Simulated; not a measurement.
# CdNi3N2AgMn3, a composed functional: a self-consistent calculation at fixed positions

Program: an electronic-structure code (development build), plane waves with its own PAW datasets. The cell is a stack of two films. It was generated, and needn't be a real material.

## Input

Lengths are in Å, energies in eV and positions fractional. Keys for the starting density, mixing and convergence are left out.

```yaml
crystal:
  lattice:
    - [3.978455, 0.011975, -0.000541]
    - [-0.011975, -4.019456, -0.019683]
    - [-0.001139, 0.041488, 8.404967]
  atoms:
    - { symbol: Cd, position: [0.938123, 0.19509, 0.114379] }
    - { symbol: Ni, position: [0.457652, 0.1732, 0.340443] }
    - { symbol: Ni, position: [0.951723, 0.667444, 0.338192] }
    - { symbol: Ni, position: [0.450274, 0.678348, 0.114396] }
    - { symbol: "N", position: [0.466912, 0.690812, 0.336001] }
    - { symbol: Ag, position: [0.492761, 0.041027, 0.600065] }
    - { symbol: "N", position: [0.028489, 0.541061, 0.849242] }
    - { symbol: Mn, position: [0.998409, 0.001014, 0.859227] }
    - { symbol: Mn, position: [0.513502, 0.519562, 0.861143] }
    - { symbol: Mn, position: [0.999825, 0.546616, 0.606756] }
kpoints:
  mp_grid: { grid: [5, 5, 2], shift: [0.0, 0.5, 0.0] }
magnetization:
  spin_polarized: false
scf:
  occupations: { method: fermi_dirac }
  lower_state_search: "off"
hamiltonian:
  pseudopotentials: { kind: paw }
  xc: { exchange: r2scan, correlation: pbe }
basis:
  ecutwfc: 500
```

## Result

- Free energy: -45877.6100 eV per cell, -4587.7610 eV per atom (its zero depends on the PAW datasets)
- Energy extrapolated to zero smearing: -45877.4010 eV per cell
- Valence electrons: 148
- k-points at the start of the run: 26
- Spin: not polarised

Electrons near each atom are the smooth valence density's integral over a sphere (radii in Å: Cd 1.40, Ni 1.38, N 1.02, Ag 1.40, Mn 1.40). The spheres may overlap, only waves up to 11 Å⁻¹ are summed, and the values aren't ionic charges.

| Atom | Electrons |
|---|---|
| Cd 1 | 18.96 |
| Ni 2 | 17.88 |
| Ni 3 | 17.85 |
| Ni 4 | 17.90 |
| N 5 | 4.91 |
| Ag 6 | 18.20 |
| N 7 | 4.99 |
| Mn 8 | 14.87 |
| Mn 9 | 14.77 |
| Mn 10 | 14.32 |

Long-wave Fourier components of the smooth valence density, as its integral over the cell times exp(-iG·r), in electrons:

| h k l | d, Å | Re | Im |
|---|---|---|---|
| 0 0 1 | 8.405 | 1.65 | -12.0 |
| 0 0 2 | 4.202 | -9.38 | 1.67 |
| 0 1 0 | 4.019 | -3.94 | 4.39 |
| 1 0 0 | 3.978 | -2.99 | 0.80 |
| 0 1 -1 | 3.640 | -5.36 | -1.34 |
| 0 1 1 | 3.612 | -4.27 | 0.64 |
| 1 0 -1 | 3.596 | 5.93 | -3.31 |
| 1 0 1 | 3.595 | 7.24 | 7.04 |
| 0 1 -2 | 2.919 | 7.75 | 2.36 |
| 0 1 2 | 2.890 | -1.74 | -7.11 |
| 1 0 -2 | 2.889 | -1.76 | -2.36 |
| 1 0 2 | 2.889 | -1.53 | 2.33 |
| 1 -1 0 | 2.836 | -8.15 | -2.91 |
| 1 1 0 | 2.819 | -3.64 | 1.67 |

This state isn't known to be the ground state.
